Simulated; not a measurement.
# Br6Ru2, r2SCAN: a self-consistent calculation at fixed positions

Program: an electronic-structure code (development build), plane waves with its own PAW datasets. The cell is a slab in vacuum. It was generated, and needn't be a real material.

## Input

Lengths are in Å, energies in eV and positions fractional. Keys for the starting density, mixing and convergence are left out.

```yaml
crystal:
  lattice:
    - [6.353004, 0.0, 0.0]
    - [0.039129, 5.770476, 0.0]
    - [0.0, 0.0, 21.22776148]
  atoms:
    - { symbol: Br, position: [0.921154, 0.243616, 0.40873941] }
    - { symbol: Br, position: [0.22329, 0.749676, 0.41433531] }
    - { symbol: Br, position: [0.908814, 0.168559, 0.58868363] }
    - { symbol: Br, position: [0.735178, 0.717721, 0.51095807] }
    - { symbol: Br, position: [0.433035, 0.200545, 0.50902619] }
    - { symbol: Br, position: [0.279239, 0.673661, 0.58140063] }
    - { symbol: Ru, position: [0.58786, 0.93676, 0.58738069] }
    - { symbol: Ru, position: [0.597904, 0.43272, 0.5912606] }
kpoints:
  mp_grid: { grid: [3, 3, 1], shift: [0.5, 0.0, 0.0] }
magnetization:
  spin_polarized: false
scf:
  occupations: { method: fermi_dirac }
hamiltonian:
  pseudopotentials: { kind: paw }
  xc: r2scan
basis:
  ecutwfc: 500
efield:
  axis: 3
  dipole_correction: true
```

## Result

- Free energy: -28535.3258 eV per cell, -3566.9157 eV per atom (its zero depends on the PAW datasets)
- Energy extrapolated to zero smearing: -28535.1464 eV per cell
- Valence electrons: 74
- k-points at the start of the run: 5
- Spin: not polarised

Electrons near each atom are the smooth valence density's integral over a sphere (radii in Å: Br 1.40, Ru 1.40). The spheres may overlap, only waves up to 11 Å⁻¹ are summed, and the values aren't ionic charges.

| Atom | Electrons |
|---|---|
| Br 1 | 5.81 |
| Br 2 | 5.81 |
| Br 3 | 6.17 |
| Br 4 | 6.19 |
| Br 5 | 6.08 |
| Br 6 | 6.16 |
| Ru 7 | 15.23 |
| Ru 8 | 15.05 |

Long-wave Fourier components of the smooth valence density, as its integral over the cell times exp(-iG·r), in electrons:

| h k l | d, Å | Re | Im |
|---|---|---|---|
| 0 0 1 | 21.228 | -64.0 | 17.3 |
| 0 0 2 | 10.614 | 38.1 | -28.7 |
| 0 0 3 | 7.076 | -6.83 | 30.8 |
| 1 0 0 | 6.353 | -19.2 | 13.3 |
| 1 0 1 | 6.086 | 8.37 | -25.2 |
| 1 0 -1 | 6.086 | 25.7 | 2.34 |
| 0 1 0 | 5.771 | 1.07 | -0.10 |
| 0 1 1 | 5.568 | -0.90 | -0.32 |
| 0 1 -1 | 5.568 | -1.26 | -0.11 |
| 1 0 2 | 5.451 | 3.03 | 29.2 |
| 1 0 -2 | 5.451 | -25.4 | -16.1 |
| 0 0 4 | 5.307 | -18.5 | -24.0 |
| 0 1 2 | 5.070 | 0.85 | 0.97 |
| 0 1 -2 | 5.070 | 1.28 | 0.86 |

This state isn't known to be the ground state.
